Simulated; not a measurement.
# Sr2Cd4Sb4, a composed functional: a self-consistent calculation at fixed positions

Program: an electronic-structure code (development build), plane waves with its own PAW datasets. The cell is a known structure type with other elements put in, at an estimated volume, with no exact symmetry. It was generated, and needn't be a real material.

## Input

Lengths are in Å, energies in eV and positions fractional. Keys for the starting density, mixing and convergence are left out.

```yaml
crystal:
  lattice:
    - [6.75000804, 3.81606078, -0.08618868]
    - [-2.3018187, 3.90580838, 0.00768025]
    - [-0.07796181, -0.03028093, 7.55698261]
  atoms:
    - { symbol: Sr, position: [0.00836, 0.992557, 0.993801] }
    - { symbol: Sr, position: [0.500775, 0.48928, 0.991416] }
    - { symbol: Cd, position: [0.161444, 0.513218, 0.637826] }
    - { symbol: Cd, position: [0.669247, 0.018698, 0.624993] }
    - { symbol: Cd, position: [0.333086, 0.009834, 0.372295] }
    - { symbol: Cd, position: [0.840031, 0.524815, 0.354318] }
    - { symbol: Sb, position: [0.181578, 0.502409, 0.259106] }
    - { symbol: Sb, position: [0.671368, 0.0113, 0.254662] }
    - { symbol: Sb, position: [0.322286, 0.990091, 0.749379] }
    - { symbol: Sb, position: [0.828093, 0.495052, 0.765279] }
kpoints:
  mp_grid: { grid: [3, 4, 3], shift: [0.0, 0.5, 0.5] }
magnetization:
  spin_polarized: false
scf:
  occupations: { method: fermi_dirac, width: 0.1176 }
  lower_state_search: "off"
hamiltonian:
  pseudopotentials: { kind: paw }
  xc: { exchange: rpbe, correlation: none }
basis:
  ecutwfc: 420
```

## Result

- Free energy: -65443.2023 eV per cell, -6544.3202 eV per atom (its zero depends on the PAW datasets)
- Energy extrapolated to zero smearing: -65443.2007 eV per cell
- Valence electrons: 160
- k-points at the start of the run: 18
- Spin: not polarised

Electrons near each atom are the smooth valence density's integral over a sphere (radii in Å: Sr 1.40, Cd 1.40, Sb 1.40). The spheres may overlap, only waves up to 11 Å⁻¹ are summed, and the values aren't ionic charges.

| Atom | Electrons |
|---|---|
| Sr 1 | 8.12 |
| Sr 2 | 8.11 |
| Cd 3 | 18.90 |
| Cd 4 | 18.84 |
| Cd 5 | 18.90 |
| Cd 6 | 18.85 |
| Sb 7 | 13.40 |
| Sb 8 | 13.38 |
| Sb 9 | 13.41 |
| Sb 10 | 13.38 |

Long-wave Fourier components of the smooth valence density, as its integral over the cell times exp(-iG·r), in electrons:

| h k l | d, Å | Re | Im |
|---|---|---|---|
| 1 0 0 | 7.751 | 1.14 | -0.97 |
| 0 0 1 | 7.556 | -32.2 | -0.02 |
| 1 0 -1 | 5.471 | -0.39 | 0.56 |
| 1 0 1 | 5.352 | 2.05 | 2.27 |
| 0 1 0 | 4.533 | 0.07 | 0.55 |
| 1 -1 0 | 3.944 | -40.9 | -4.05 |
| 0 1 1 | 3.892 | -2.47 | -0.39 |
| 1 1 0 | 3.883 | -37.5 | 3.94 |
| 0 1 -1 | 3.882 | -3.67 | -0.60 |
| 2 0 0 | 3.876 | -43.1 | -0.02 |
| 0 0 2 | 3.778 | -37.4 | 4.54 |
| 1 -1 -1 | 3.516 | 33.3 | 1.95 |
| 2 0 -1 | 3.480 | 22.9 | 0.61 |
| 1 -1 1 | 3.477 | 27.8 | -4.37 |

This state isn't known to be the ground state.
